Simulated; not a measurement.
# S5In2Zn2, r2SCAN with spin-orbit coupling: a self-consistent calculation at fixed positions

Program: an electronic-structure code (development build), plane waves with its own PAW datasets. The cell is strained, with displaced atoms. It was generated, and needn't be a real material.

## Input

Lengths are in Å, energies in eV and positions fractional. Keys for the starting density, mixing and convergence are left out.

```yaml
crystal:
  lattice:
    - [3.883875, -0.041878, 0.111335]
    - [-1.978205, 3.299753, -0.041793]
    - [-1.508013, 1.178058, 15.58771]
  atoms:
    - { symbol: S, position: [0.589683, 0.357872, 0.818793] }
    - { symbol: S, position: [0.467188, 0.528734, 0.408304] }
    - { symbol: S, position: [0.750765, 0.275791, 0.227961] }
    - { symbol: S, position: [0.015433, 0.99161, 0.012974] }
    - { symbol: S, position: [0.858587, 0.131748, 0.603174] }
    - { symbol: In, position: [0.10979, 0.892351, 0.317649] }
    - { symbol: In, position: [0.921708, 0.088391, 0.766041] }
    - { symbol: Zn, position: [0.704633, 0.305954, 0.069918] }
    - { symbol: Zn, position: [0.512909, 0.474154, 0.566008] }
kpoints:
  mp_grid: { grid: [5, 6, 2], shift: [0.0, 0.5, 0.5] }
magnetization:
  noncollinear: true
  spin_orbit: true
scf:
  occupations: { method: methfessel_paxton, width: 0.0168 }
hamiltonian:
  pseudopotentials: { kind: paw_fr }
  xc: r2scan
basis:
  ecutwfc: 500
```

## Result

- Free energy: -22385.0465 eV per cell, -2487.2274 eV per atom (its zero depends on the PAW datasets)
- Energy extrapolated to zero smearing: -22385.0465 eV per cell
- Valence electrons: 80
- k-points at the start of the run: 30
- Spin: spinor wavefunctions, with every site's spin moment under 0.01 μB

Electrons near each atom are the smooth valence density's integral over a sphere (radii in Å: S 1.32, In 1.40, Zn 1.40). The spheres may overlap, only waves up to 11 Å⁻¹ are summed, and the values aren't ionic charges.

| Atom | Electrons |
|---|---|
| S 1 | 5.52 |
| S 2 | 5.38 |
| S 3 | 5.37 |
| S 4 | 5.32 |
| S 5 | 5.51 |
| In 6 | 11.39 |
| In 7 | 11.69 |
| Zn 8 | 11.25 |
| Zn 9 | 11.47 |

Long-wave Fourier components of the smooth valence density, as its integral over the cell times exp(-iG·r), in electrons:

| h k l | d, Å | Re | Im |
|---|---|---|---|
| 0 0 1 | 15.619 | -4.46 | 0.06 |
| 0 0 2 | 7.809 | -4.00 | -4.23 |
| 0 0 3 | 5.206 | 6.92 | -5.58 |
| 0 0 4 | 3.905 | 5.17 | -33.1 |
| 1 -1 0 | 3.358 | 10.2 | -8.17 |
| 1 -1 -1 | 3.352 | 0.82 | -14.5 |
| 1 0 0 | 3.310 | 1.56 | 14.1 |
| 0 1 0 | 3.268 | 1.16 | -15.8 |
| 0 1 1 | 3.251 | 13.1 | -8.28 |
| 1 0 -1 | 3.250 | 12.3 | 9.77 |
| 1 0 1 | 3.227 | 1.44 | 7.92 |
| 1 -1 1 | 3.219 | -27.9 | 6.24 |
| 1 -1 -2 | 3.201 | -0.04 | -7.70 |
| 0 1 -1 | 3.149 | -0.39 | -8.54 |

This state isn't known to be the ground state.
